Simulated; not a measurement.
# Sr4Zn2Al6, PBE: a self-consistent calculation at fixed positions

Program: an electronic-structure code (development build), plane waves with its own PAW datasets. The cell is a known structure type with other elements put in, at an estimated volume. It was generated, and needn't be a real material.

## Input

Lengths are in Å, energies in eV and positions fractional. Keys for the starting density, mixing and convergence are left out.

```yaml
crystal:
  lattice:
    - [6.36889, 0.0, 0.0]
    - [-3.184445, 5.515625, 0.0]
    - [0.0, 0.0, 10.138392]
  atoms:
    - { symbol: Sr, position: [0.3333, 0.6667, 0.05962] }
    - { symbol: Sr, position: [0.6666, 0.3333, 0.55962] }
    - { symbol: Sr, position: [0.3333, 0.6667, 0.44038] }
    - { symbol: Sr, position: [0.6667, 0.3334, 0.94038] }
    - { symbol: Zn, position: [0.0, 0.0, 0.0] }
    - { symbol: Zn, position: [0.0, 0.0, 0.5] }
    - { symbol: Al, position: [0.8336, 0.6672, 0.25] }
    - { symbol: Al, position: [0.1664, 0.8336, 0.75] }
    - { symbol: Al, position: [0.3328, 0.1664, 0.25] }
    - { symbol: Al, position: [0.1664, 0.3328, 0.75] }
    - { symbol: Al, position: [0.8336, 0.1664, 0.25] }
    - { symbol: Al, position: [0.6672, 0.8336, 0.75] }
kpoints:
  mp_grid: { grid: [3, 3, 2], shift: [0.0, 0.0, 0.0] }
magnetization:
  spin_polarized: false
scf:
  occupations: { method: fermi_dirac, width: 0.0181 }
  lower_state_search: "off"
hamiltonian:
  pseudopotentials: { kind: paw }
  xc: pbe
basis:
  ecutwfc: 420
```

## Result

- Free energy: -24040.0907 eV per cell, -2003.3409 eV per atom (its zero depends on the PAW datasets)
- Energy extrapolated to zero smearing: -24040.0800 eV per cell
- Valence electrons: 82
- k-points at the start of the run: 8
- Spin: not polarised

Electrons near each atom are the smooth valence density's integral over a sphere (radii in Å: Sr 1.40, Zn 1.40, Al 1.40). The spheres may overlap, only waves up to 11 Å⁻¹ are summed, and the values aren't ionic charges.

| Atom | Electrons |
|---|---|
| Sr 1 | 8.00 |
| Sr 2 | 8.00 |
| Sr 3 | 8.00 |
| Sr 4 | 8.00 |
| Zn 5 | 10.95 |
| Zn 6 | 10.95 |
| Al 7 | 1.73 |
| Al 8 | 1.73 |
| Al 9 | 1.73 |
| Al 10 | 1.73 |
| Al 11 | 1.73 |
| Al 12 | 1.73 |

Long-wave Fourier components of the smooth valence density, as its integral over the cell times exp(-iG·r), in electrons:

| h k l | d, Å | Re | Im |
|---|---|---|---|
| 0 1 0 | 5.516 | 8.19 | 0.00 |
| 1 0 0 | 5.516 | 8.19 | 0.00 |
| 1 -1 0 | 5.516 | 8.19 | 0.00 |
| 0 0 2 | 5.069 | 31.7 | 0.00 |
| 0 1 1 | 4.845 | 6.02 | 0.00 |
| 0 1 -1 | 4.845 | -6.02 | 0.00 |
| 1 0 1 | 4.845 | -6.02 | 0.00 |
| 1 0 -1 | 4.845 | 6.02 | 0.00 |
| 1 -1 1 | 4.845 | 6.02 | 0.00 |
| 1 -1 -1 | 4.845 | -6.02 | 0.00 |
| 0 1 2 | 3.732 | 9.49 | 0.00 |
| 0 1 -2 | 3.732 | 9.49 | 0.00 |
| 1 0 2 | 3.732 | 9.49 | 0.00 |
| 1 0 -2 | 3.732 | 9.49 | 0.00 |

This state isn't known to be the ground state.
